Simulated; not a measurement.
# Au8Cr2Cd2, a composed functional: a self-consistent calculation at fixed positions

Program: an electronic-structure code (development build), plane waves with its own PAW datasets. The cell is a known structure type with other elements put in, at an estimated volume. It was generated, and needn't be a real material.

## Input

Lengths are in Å, energies in eV and positions fractional. Keys for the starting density, mixing and convergence are left out.

```yaml
crystal:
  lattice:
    - [5.876909, 3.581543, 0.0]
    - [5.876909, -3.581543, 0.0]
    - [0.201373, 0.0, -5.795397]
  atoms:
    - { symbol: Au, position: [0.1249, 0.1249, 0.218] }
    - { symbol: Au, position: [0.8751, 0.8751, 0.782] }
    - { symbol: Cr, position: [0.253, 0.253, 0.495] }
    - { symbol: Cr, position: [0.747, 0.747, 0.505] }
    - { symbol: Au, position: [0.3786, 0.918, 0.7067] }
    - { symbol: Au, position: [0.082, 0.6214, 0.2933] }
    - { symbol: Au, position: [0.6214, 0.082, 0.2933] }
    - { symbol: Au, position: [0.918, 0.3786, 0.7067] }
    - { symbol: Au, position: [0.4104, 0.4104, 0.755] }
    - { symbol: Au, position: [0.5896, 0.5896, 0.245] }
    - { symbol: Cd, position: [0.7737, 0.2263, 0.0] }
    - { symbol: Cd, position: [0.2263, 0.7737, 0.0] }
kpoints:
  mp_grid: { grid: [3, 3, 3], shift: [0.5, 0.5, 0.5] }
magnetization:
  spin_polarized: false
scf:
  occupations: { method: cold, width: 0.0296 }
  lower_state_search: "off"
hamiltonian:
  pseudopotentials: { kind: paw }
  xc: { exchange: { slater: 0.63, pbe: 0.37 }, correlation: pbesol }
basis:
  ecutwfc: 420
```

## Result

- Free energy: -126356.2477 eV per cell, -10529.6873 eV per atom (its zero depends on the PAW datasets)
- Energy extrapolated to zero smearing: -126356.2469 eV per cell
- Valence electrons: 220
- k-points at the start of the run: 10
- Spin: not polarised

Electrons near each atom are the smooth valence density's integral over a sphere (radii in Å: Au 1.40, Cr 1.40, Cd 1.40). The spheres may overlap, only waves up to 11 Å⁻¹ are summed, and the values aren't ionic charges.

| Atom | Electrons |
|---|---|
| Au 1 | 17.98 |
| Au 2 | 17.98 |
| Cr 3 | 14.03 |
| Cr 4 | 14.03 |
| Au 5 | 17.96 |
| Au 6 | 17.96 |
| Au 7 | 17.96 |
| Au 8 | 17.96 |
| Au 9 | 17.80 |
| Au 10 | 17.80 |
| Cd 11 | 19.38 |
| Cd 12 | 19.38 |

Long-wave Fourier components of the smooth valence density, as its integral over the cell times exp(-iG·r), in electrons:

| h k l | d, Å | Re | Im |
|---|---|---|---|
| 0 1 0 | 6.116 | 5.13 | 0.00 |
| 1 0 0 | 6.116 | 5.13 | 0.00 |
| 1 1 0 | 5.873 | 5.86 | 0.00 |
| 0 0 1 | 5.795 | 0.56 | 0.00 |
| 0 1 1 | 4.245 | 7.61 | 0.00 |
| 1 0 1 | 4.245 | 7.61 | 0.00 |
| 1 1 1 | 4.199 | 57.7 | 0.00 |
| 0 1 -1 | 4.169 | 7.06 | 0.00 |
| 1 0 -1 | 4.169 | 7.06 | 0.00 |
| 1 1 -1 | 4.055 | 59.3 | 0.00 |
| 1 -1 0 | 3.582 | -6.25 | 0.00 |
| 1 2 0 | 3.436 | -15.8 | 0.00 |
| 2 1 0 | 3.436 | -15.8 | 0.00 |
| 0 2 0 | 3.058 | -21.3 | 0.00 |

This state isn't known to be the ground state.
